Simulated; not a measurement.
# IrYbO2, LDA with spin-orbit coupling: a self-consistent calculation at fixed positions

Program: an electronic-structure code (development build), plane waves with its own PAW datasets. The cell is a known structure type with other elements put in, at an estimated volume. It was generated, and needn't be a real material.

## Input

Lengths are in Å, energies in eV and positions fractional. Keys for the starting density, mixing and convergence are left out.

```yaml
crystal:
  lattice:
    - [1.736828, 3.008272, 0.0]
    - [-1.736828, 3.008272, 0.0]
    - [0.0, -2.005515, 5.444932]
  atoms:
    - { symbol: Ir, position: [0.0, 0.0, 0.0], spin: 1, spin_axis: [0.0, -0.34563, 0.93837] }
    - { symbol: Yb, position: [0.5, 0.5, 0.5], spin: 1, spin_axis: [0.0, -0.34563, 0.93837] }
    - { symbol: O, position: [0.108, 0.108, 0.324] }
    - { symbol: O, position: [0.892, 0.892, 0.676] }
kpoints:
  mp_grid: { grid: [6, 6, 4], shift: [0.0, 0.0, 0.0] }
magnetization:
  noncollinear: true
  spin_orbit: true
scf:
  occupations: { method: fermi_dirac, width: 0.0188 }
hamiltonian:
  pseudopotentials: { kind: paw_fr }
  xc: lda
basis:
  ecutwfc: 420
```

## Result

- Free energy: -26381.3697 eV per cell, -6595.3424 eV per atom (its zero depends on the PAW datasets)
- Energy extrapolated to zero smearing: -26381.3660 eV per cell
- Valence electrons: 53
- k-points at the start of the run: 47
- Spin: spinor wavefunctions
- Total spin moment of the cell: about (0.0, 0.0, 0.2) μB

Electrons near each atom are the smooth valence density's integral over a sphere (radii in Å: Ir 1.40, Yb 1.40, O 0.95). The spheres may overlap, only waves up to 11 Å⁻¹ are summed, and the values aren't ionic charges. The spin moments are the program's own, under a smooth weight round each atom that overlaps its neighbours', so an atom can show some of a neighbour's spin and they needn't add up to the total.

| Atom | Electrons | Spin moment (x, y, z), μB |
|---|---|---|
| Ir 1 | 16.67 | 0.00, 0.00, 0.09 |
| Yb 2 | 22.40 | 0.00, 0.00, 0.04 |
| O 3 | 5.90 | 0.00, 0.00, 0.03 |
| O 4 | 5.90 | 0.00, 0.00, 0.03 |

Long-wave Fourier components of the smooth valence density, as its integral over the cell times exp(-iG·r), in electrons:

| h k l | d, Å | Re | Im |
|---|---|---|---|
| 0 0 1 | 5.445 | -11.5 | 0.00 |
| 0 1 0 | 2.958 | 0.23 | 0.00 |
| 1 0 0 | 2.958 | 0.23 | 0.00 |
| 1 1 -1 | 2.958 | 0.23 | 0.00 |
| 0 1 -1 | 2.823 | 26.8 | 0.00 |
| 1 0 -1 | 2.823 | 26.8 | 0.00 |
| 1 1 0 | 2.823 | 26.8 | 0.00 |
| 0 0 2 | 2.723 | 19.8 | 0.00 |
| 0 1 1 | 2.422 | 15.0 | 0.00 |
| 1 0 1 | 2.422 | 15.0 | 0.00 |
| 1 1 -2 | 2.422 | 15.0 | 0.00 |
| 0 1 -2 | 2.213 | -13.0 | 0.00 |
| 1 0 -2 | 2.213 | -13.0 | 0.00 |
| 1 1 1 | 2.213 | -13.0 | 0.00 |

This state isn't known to be the ground state.
